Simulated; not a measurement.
# Cs2Co2Cl6, RPBE: a self-consistent calculation at fixed positions

Program: an electronic-structure code (development build), plane waves with its own PAW datasets. The cell is a slab in vacuum. It was generated, and needn't be a real material.

## Input

Lengths are in Å, energies in eV and positions fractional. Keys for the starting density, mixing and convergence are left out.

```yaml
crystal:
  lattice:
    - [7.18861, 0.0, 0.0]
    - [0.244152, -6.009316, 0.0]
    - [0.0, 0.0, 21.16333655]
  atoms:
    - { symbol: Cs, position: [0.75821, 0.746785, 0.40163799] }
    - { symbol: Cs, position: [0.789421, 0.248694, 0.59836201] }
    - { symbol: Co, position: [0.26378, 0.993105, 0.49648923], spin: 3.0 }
    - { symbol: Co, position: [0.262843, 0.499374, 0.49812621], spin: 3.0 }
    - { symbol: Cl, position: [0.489871, 0.24556, 0.45666905] }
    - { symbol: Cl, position: [0.507201, 0.739667, 0.54535154] }
    - { symbol: Cl, position: [0.28438, 0.249815, 0.59330205] }
    - { symbol: Cl, position: [0.038115, 0.734625, 0.5459513] }
    - { symbol: Cl, position: [0.025314, 0.252894, 0.45504313] }
    - { symbol: Cl, position: [0.25415, 0.738859, 0.40897748] }
kpoints:
  mp_grid: { grid: [3, 3, 1], shift: [0.0, 0.5, 0.0] }
magnetization:
  spin_polarized: true
scf:
  occupations: { method: fermi_dirac }
hamiltonian:
  pseudopotentials: { kind: paw }
  xc: rpbe
efield:
  axis: 3
  dipole_correction: true
basis:
  ecutwfc: 420
```

## Result

- Free energy: -28133.9900 eV per cell, -2813.3990 eV per atom (its zero depends on the PAW datasets)
- Energy extrapolated to zero smearing: -28133.9437 eV per cell
- Valence electrons: 94
- k-points at the start of the run: 5
- Spin: collinear
- Total spin moment of the cell: about 6.0 μB

Electrons near each atom are the smooth valence density's integral over a sphere (radii in Å: Cs 1.40, Co 1.39, Cl 1.28). The spheres may overlap, only waves up to 11 Å⁻¹ are summed, and the values aren't ionic charges. The spin moments are the program's own, from other spheres that don't overlap.

| Atom | Electrons | Spin moment, μB |
|---|---|---|
| Cs 1 | 6.69 | 0.00 |
| Cs 2 | 6.69 | 0.00 |
| Co 3 | 16.13 | 2.49 |
| Co 4 | 16.26 | 2.50 |
| Cl 5 | 6.28 | 0.12 |
| Cl 6 | 6.24 | 0.12 |
| Cl 7 | 6.22 | 0.12 |
| Cl 8 | 6.27 | 0.12 |
| Cl 9 | 6.26 | 0.11 |
| Cl 10 | 6.27 | 0.11 |

Long-wave Fourier components of the smooth valence density, as its integral over the cell times exp(-iG·r), in electrons:

| h k l | d, Å | Re | Im |
|---|---|---|---|
| 0 0 1 | 21.163 | -86.2 | -0.34 |
| 0 0 2 | 10.582 | 66.2 | 0.79 |
| 1 0 0 | 7.183 | -2.34 | -32.9 |
| 0 0 3 | 7.054 | -42.1 | -1.38 |
| 1 0 1 | 6.802 | 2.03 | 33.1 |
| 1 0 -1 | 6.802 | 2.91 | 33.0 |
| 0 1 0 | 6.009 | -1.41 | 0.54 |
| 1 0 2 | 5.943 | -1.79 | -33.1 |
| 1 0 -2 | 5.943 | -3.73 | -33.0 |
| 0 1 1 | 5.781 | 8.51 | -0.67 |
| 0 1 -1 | 5.781 | -5.96 | -0.45 |
| 0 0 4 | 5.291 | 22.4 | 2.05 |
| 0 1 2 | 5.226 | -10.5 | 0.90 |
| 0 1 -2 | 5.226 | 8.61 | 0.29 |

This state isn't known to be the ground state.
